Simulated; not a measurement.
# Na2In2H4, PBEsol: a self-consistent calculation at fixed positions

Program: an electronic-structure code (development build), plane waves with its own PAW datasets. The cell is a known structure type with other elements put in, then strained and with its atoms displaced. It was generated, and needn't be a real material.

## Input

Lengths are in Å, energies in eV and positions fractional. Keys for the starting density, mixing and convergence are left out.

```yaml
crystal:
  lattice:
    - [-3.35454, 3.245278, 2.888024]
    - [3.405091, -3.275094, 2.98011]
    - [3.481935, 3.40249, -2.922188]
  atoms:
    - { symbol: Na, position: [0.26204, 0.255361, 0.98481] }
    - { symbol: Na, position: [0.698905, 0.735651, 0.949596] }
    - { symbol: In, position: [0.776494, 0.307489, 0.495266] }
    - { symbol: In, position: [0.22166, 0.760931, 0.502393] }
    - { symbol: H, position: [0.651188, 0.163888, 0.806852] }
    - { symbol: H, position: [0.1919, 0.354447, 0.472711] }
    - { symbol: H, position: [0.260455, 0.795251, 0.07513] }
    - { symbol: H, position: [0.794066, 0.637449, 0.483701] }
kpoints:
  mp_grid: { grid: [4, 4, 4], shift: [0.5, 0.5, 0.5] }
magnetization:
  spin_polarized: false
scf:
  occupations: { method: gaussian, width: 0.0234 }
  lower_state_search: "off"
hamiltonian:
  pseudopotentials: { kind: paw }
  xc: pbesol
basis:
  ecutwfc: 420
```

## Result

- Free energy: -14061.1312 eV per cell, -1757.6414 eV per atom (its zero depends on the PAW datasets)
- Energy extrapolated to zero smearing: -14061.1306 eV per cell
- Valence electrons: 48
- k-points at the start of the run: 32
- Spin: not polarised

Electrons near each atom are the smooth valence density's integral over a sphere (radii in Å: Na 1.40, In 1.40, H 0.66). The spheres may overlap, only waves up to 11 Å⁻¹ are summed, and the values aren't ionic charges.

| Atom | Electrons |
|---|---|
| Na 1 | 8.20 |
| Na 2 | 8.21 |
| In 3 | 11.55 |
| In 4 | 11.50 |
| H 5 | 0.55 |
| H 6 | 0.55 |
| H 7 | 0.51 |
| H 8 | 0.61 |

Long-wave Fourier components of the smooth valence density, as its integral over the cell times exp(-iG·r), in electrons:

| h k l | d, Å | Re | Im |
|---|---|---|---|
| 0 0 1 | 4.873 | -6.19 | 3.14 |
| 1 -1 0 | 4.692 | -5.55 | -3.25 |
| 0 1 0 | 4.504 | -4.10 | 0.65 |
| 1 0 -1 | 4.427 | -4.76 | 0.06 |
| 0 1 -1 | 4.421 | 4.34 | -0.75 |
| 1 0 0 | 4.375 | 0.39 | -0.50 |
| 1 -1 -1 | 3.441 | 28.4 | 2.27 |
| 1 -1 1 | 3.322 | 26.9 | 6.98 |
| 1 1 -1 | 2.934 | -24.0 | 3.66 |
| 0 1 1 | 2.756 | 1.30 | -0.20 |
| 1 0 -2 | 2.732 | 4.63 | -0.68 |
| 1 -2 0 | 2.700 | 0.65 | 0.76 |
| 0 1 -2 | 2.700 | -2.42 | 0.71 |
| 1 0 1 | 2.695 | -6.97 | -2.05 |

This state isn't known to be the ground state.
